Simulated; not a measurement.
# MoSe, HSE06: a self-consistent calculation at fixed positions

Program: an electronic-structure code (development build), plane waves with its own PAW datasets. The cell is a known structure type with other elements put in, then strained and with its atoms displaced. It was generated, and needn't be a real material.

## Input

Lengths are in Å, energies in eV and positions fractional. Keys for the starting density, mixing and convergence are left out.

```yaml
crystal:
  lattice:
    - [-0.022593, 2.621716, 2.521338]
    - [2.622112, -0.053591, 2.552336]
    - [2.650009, 2.68061, -0.081487]
  atoms:
    - { symbol: Mo, position: [0.00037, 0.008216, 0.991365] }
    - { symbol: Se, position: [0.246333, 0.26759, 0.241359] }
kpoints:
  mp_grid: { grid: [4, 4, 4], shift: [0, 0, 0] }
magnetization:
  spin_polarized: false
scf:
  occupations: { method: fermi_dirac }
hamiltonian:
  pseudopotentials: { kind: paw }
  xc: hse06
basis:
  ecutwfc: 420
```

## Result

The hybrid ran on the mesh above. Its free energy and density were then corrected to a 6×6×6 mesh, by adding the change that a PBE run showed between the two meshes.

- Free energy: -10426.7133 eV per cell, -5213.3567 eV per atom (its zero depends on the PAW datasets)
- Valence electrons: 30
- k-points at the start of the run: 36
- Spin: not polarised

Electrons near each atom are the smooth valence density's integral over a sphere (radii in Å: Mo 1.40, Se 1.40). The spheres may overlap, only waves up to 11 Å⁻¹ are summed, and the values aren't ionic charges.

| Atom | Electrons |
|---|---|
| Mo 1 | 13.30 |
| Se 2 | 16.06 |

Long-wave Fourier components of the smooth valence density, as its integral over the cell times exp(-iG·r), in electrons:

| h k l | d, Å | Re | Im |
|---|---|---|---|
| 0 0 1 | 3.106 | 8.63 | -10.7 |
| 0 1 0 | 3.062 | 6.70 | -11.4 |
| 1 0 0 | 3.014 | 8.05 | -10.9 |
| 1 1 1 | 2.979 | 8.06 | 10.8 |
| 1 0 1 | 2.676 | -3.16 | -0.43 |
| 0 1 1 | 2.647 | -3.16 | 0.57 |
| 1 1 0 | 2.575 | -3.17 | 0.50 |
| 0 1 -1 | 1.897 | 11.2 | -1.63 |
| 1 1 2 | 1.883 | 11.2 | 0.37 |
| 1 -1 0 | 1.881 | 11.1 | 1.16 |
| 1 0 -1 | 1.864 | 11.0 | -0.45 |
| 1 2 1 | 1.828 | 10.7 | -1.20 |
| 2 1 1 | 1.817 | 10.6 | -0.07 |
| 1 0 2 | 1.630 | 1.94 | 6.38 |

This state isn't known to be the ground state.
